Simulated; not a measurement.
# SnNiCu2, PBE: a self-consistent calculation at fixed positions

Program: an electronic-structure code (development build), plane waves with its own PAW datasets. The cell is strained, with displaced atoms. It was generated, and needn't be a real material.

## Input

Lengths are in Å, energies in eV and positions fractional. Keys for the starting density, mixing and convergence are left out.

```yaml
crystal:
  lattice:
    - [-0.058279, 2.966351, 3.01555]
    - [2.860009, 0.077019, 2.880252]
    - [2.858377, 2.829422, 0.07865]
  atoms:
    - { symbol: Sn, position: [0.018391, 0.063305, 0.938749] }
    - { symbol: Ni, position: [0.527835, 0.541918, 0.471065] }
    - { symbol: Cu, position: [0.229388, 0.278924, 0.230219] }
    - { symbol: Cu, position: [0.717215, 0.77588, 0.743943] }
kpoints:
  mp_grid: { grid: [5, 6, 6], shift: [0.5, 0.0, 0.5] }
magnetization:
  spin_polarized: false
scf:
  occupations: { method: fermi_dirac, width: 0.0533 }
  lower_state_search: "off"
hamiltonian:
  pseudopotentials: { kind: paw }
  xc: pbe
basis:
  ecutwfc: 420
```

## Result

- Free energy: -25112.8289 eV per cell, -6278.2072 eV per atom (its zero depends on the PAW datasets)
- Energy extrapolated to zero smearing: -25112.8234 eV per cell
- Valence electrons: 70
- k-points at the start of the run: 90
- Spin: not polarised

Electrons near each atom are the smooth valence density's integral over a sphere (radii in Å: Sn 1.40, Ni 1.38, Cu 1.40). The spheres may overlap, only waves up to 11 Å⁻¹ are summed, and the values aren't ionic charges.

| Atom | Electrons |
|---|---|
| Sn 1 | 12.79 |
| Ni 2 | 17.93 |
| Cu 3 | 19.12 |
| Cu 4 | 19.11 |

Long-wave Fourier components of the smooth valence density, as the integral over the cell of the density times exp(-iG·r), in electrons:

| h k l | d, Å | Re | Im |
|---|---|---|---|
| 1 0 0 | 3.458 | -6.42 | 1.29 |
| 1 1 1 | 3.367 | -4.89 | 2.53 |
| 0 1 0 | 3.249 | -5.95 | 0.36 |
| 0 0 1 | 3.245 | -4.58 | 0.81 |
| 1 1 0 | 2.902 | -9.61 | -9.54 |
| 0 1 1 | 2.888 | -7.25 | 1.41 |
| 1 0 1 | 2.853 | -6.75 | -4.86 |
| 2 1 1 | 2.114 | 38.3 | -0.20 |
| 1 0 -1 | 2.066 | 38.0 | -4.34 |
| 1 -1 0 | 2.050 | 37.6 | 10.1 |
| 1 2 1 | 2.028 | 36.6 | -10.1 |
| 1 1 2 | 2.010 | 38.0 | 4.11 |
| 0 1 -1 | 1.963 | 34.5 | -13.6 |
| 2 1 0 | 1.796 | -2.44 | 3.14 |

This state isn't known to be the ground state. Spin polarisation was switched off, and a magnetic state may lie much lower.
